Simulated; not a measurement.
# PrAg2Si2, PBE: a self-consistent calculation at fixed positions

Program: an electronic-structure code (development build), plane waves with its own PAW datasets. The cell is strained, with displaced atoms. It was generated, and needn't be a real material.

## Input

Lengths are in Å, energies in eV and positions fractional. Keys for the starting density, mixing and convergence are left out.

```yaml
crystal:
  lattice:
    - [-0.007745, 4.304575, -0.007253]
    - [4.29706, -0.007745, 0.002515]
    - [2.141486, 2.15756, -5.435098]
  atoms:
    - { symbol: Pr, position: [0.002146, 0.083638, 0.98489] }
    - { symbol: Ag, position: [0.755799, 0.294454, 0.464649] }
    - { symbol: Ag, position: [0.253335, 0.744319, 0.518593] }
    - { symbol: Si, position: [0.382237, 0.392866, 0.244578] }
    - { symbol: Si, position: [0.589674, 0.708007, 0.736814] }
kpoints:
  mp_grid: { grid: [5, 5, 4], shift: [0.0, 0.0, 0.5] }
magnetization:
  spin_polarized: true
scf:
  occupations: { method: gaussian, width: 0.1021 }
hamiltonian:
  pseudopotentials: { kind: paw }
  xc: pbe
basis:
  ecutwfc: 420
```

## Result

- Free energy: -23388.3923 eV per cell, -4677.6785 eV per atom (its zero depends on the PAW datasets)
- Energy extrapolated to zero smearing: -23388.3655 eV per cell
- Valence electrons: 59
- k-points at the start of the run: 50
- Spin: collinear
- Total spin moment of the cell: about 2.2 μB

Electrons near each atom are the smooth valence density's integral over a sphere (radii in Å: Pr 1.40, Ag 1.40, Si 1.40). The spheres may overlap, only waves up to 11 Å⁻¹ are summed, and the values aren't ionic charges. The spin moments are the program's own, from other spheres that don't overlap.

| Atom | Electrons | Spin moment, μB |
|---|---|---|
| Pr 1 | 10.38 | 2.14 |
| Ag 2 | 18.34 | -0.01 |
| Ag 3 | 18.34 | -0.01 |
| Si 4 | 3.38 | -0.01 |
| Si 5 | 3.46 | -0.01 |

Long-wave Fourier components of the smooth valence density, as its integral over the cell times exp(-iG·r), in electrons:

| h k l | d, Å | Re | Im |
|---|---|---|---|
| 0 0 1 | 5.433 | -23.1 | -0.80 |
| 1 0 1 | 4.006 | 10.3 | 0.40 |
| 0 1 0 | 3.998 | 0.01 | -2.69 |
| 1 0 0 | 3.997 | 4.87 | -0.39 |
| 0 1 1 | 3.994 | 3.55 | -2.41 |
| 1 -1 0 | 3.047 | -18.3 | 1.29 |
| 1 1 1 | 3.036 | -18.1 | -0.32 |
| 1 0 2 | 2.776 | -1.47 | 0.57 |
| 0 1 -1 | 2.771 | 12.9 | -4.74 |
| 0 1 2 | 2.768 | 9.90 | -1.89 |
| 1 0 -1 | 2.767 | 1.77 | -0.17 |
| 0 0 2 | 2.716 | 25.0 | 3.02 |
| 1 -1 1 | 2.661 | 24.8 | 5.54 |
| 1 -1 -1 | 2.654 | 27.4 | 2.90 |

This state isn't known to be the ground state. An open f shell has many self-consistent states, and a run often ends in a higher one.
